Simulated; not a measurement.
# Ru2Si2Sc, a composed functional: a self-consistent calculation at fixed positions

Program: an electronic-structure code (development build), plane waves with its own PAW datasets. The cell is a known structure type with other elements put in, then strained and with its atoms displaced. It was generated, and needn't be a real material.

## Input

Lengths are in Å, energies in eV and positions fractional. Keys for the starting density, mixing and convergence are left out.

```yaml
crystal:
  lattice:
    - [0.043646, 3.904199, 0.012442]
    - [3.956417, 0.043646, 0.028816]
    - [1.966546, 1.959464, -4.469416]
  atoms:
    - { symbol: Ru, position: [0.775456, 0.305094, 0.464236] }
    - { symbol: Ru, position: [0.292394, 0.770595, 0.459144] }
    - { symbol: Si, position: [0.415103, 0.432311, 0.204097] }
    - { symbol: Si, position: [0.57517, 0.676365, 0.761334] }
    - { symbol: Sc, position: [0.025652, 0.018071, 0.011551] }
kpoints:
  mp_grid: { grid: [5, 5, 4], shift: [0.0, 0.5, 0.0] }
magnetization:
  spin_polarized: false
scf:
  occupations: { method: fermi_dirac, width: 0.1344 }
  lower_state_search: "off"
hamiltonian:
  pseudopotentials: { kind: paw }
  xc: { exchange: r2scan, correlation: pbe }
basis:
  ecutwfc: 500
```

## Result

- Free energy: -15200.7402 eV per cell, -3040.1480 eV per atom (its zero depends on the PAW datasets)
- Energy extrapolated to zero smearing: -15200.6587 eV per cell
- Valence electrons: 51
- k-points at the start of the run: 51
- Spin: not polarised

Electrons near each atom are the smooth valence density's integral over a sphere (radii in Å: Ru 1.40, Si 1.40, Sc 1.40). The spheres may overlap, only waves up to 11 Å⁻¹ are summed, and the values aren't ionic charges.

| Atom | Electrons |
|---|---|
| Ru 1 | 15.77 |
| Ru 2 | 15.85 |
| Si 3 | 4.93 |
| Si 4 | 4.52 |
| Sc 5 | 9.64 |

Long-wave Fourier components of the smooth valence density, as its integral over the cell times exp(-iG·r), in electrons:

| h k l | d, Å | Re | Im |
|---|---|---|---|
| 0 0 1 | 4.490 | -15.6 | -6.61 |
| 0 1 0 | 3.639 | 2.49 | 0.61 |
| 0 1 1 | 3.600 | 7.21 | -0.68 |
| 1 0 0 | 3.588 | 2.95 | -1.02 |
| 1 0 1 | 3.572 | 5.76 | -1.95 |
| 1 1 1 | 2.810 | -10.4 | 1.38 |
| 1 -1 0 | 2.748 | -10.2 | -0.05 |
| 0 1 -1 | 2.404 | 6.75 | -1.10 |
| 1 1 0 | 2.398 | 18.8 | -8.07 |
| 1 0 -1 | 2.382 | 6.18 | -0.92 |
| 0 1 2 | 2.370 | 3.13 | -1.83 |
| 1 0 2 | 2.368 | 4.93 | -1.45 |
| 1 1 2 | 2.366 | 19.4 | -1.58 |
| 1 -1 1 | 2.350 | 19.0 | 3.17 |

This state isn't known to be the ground state.
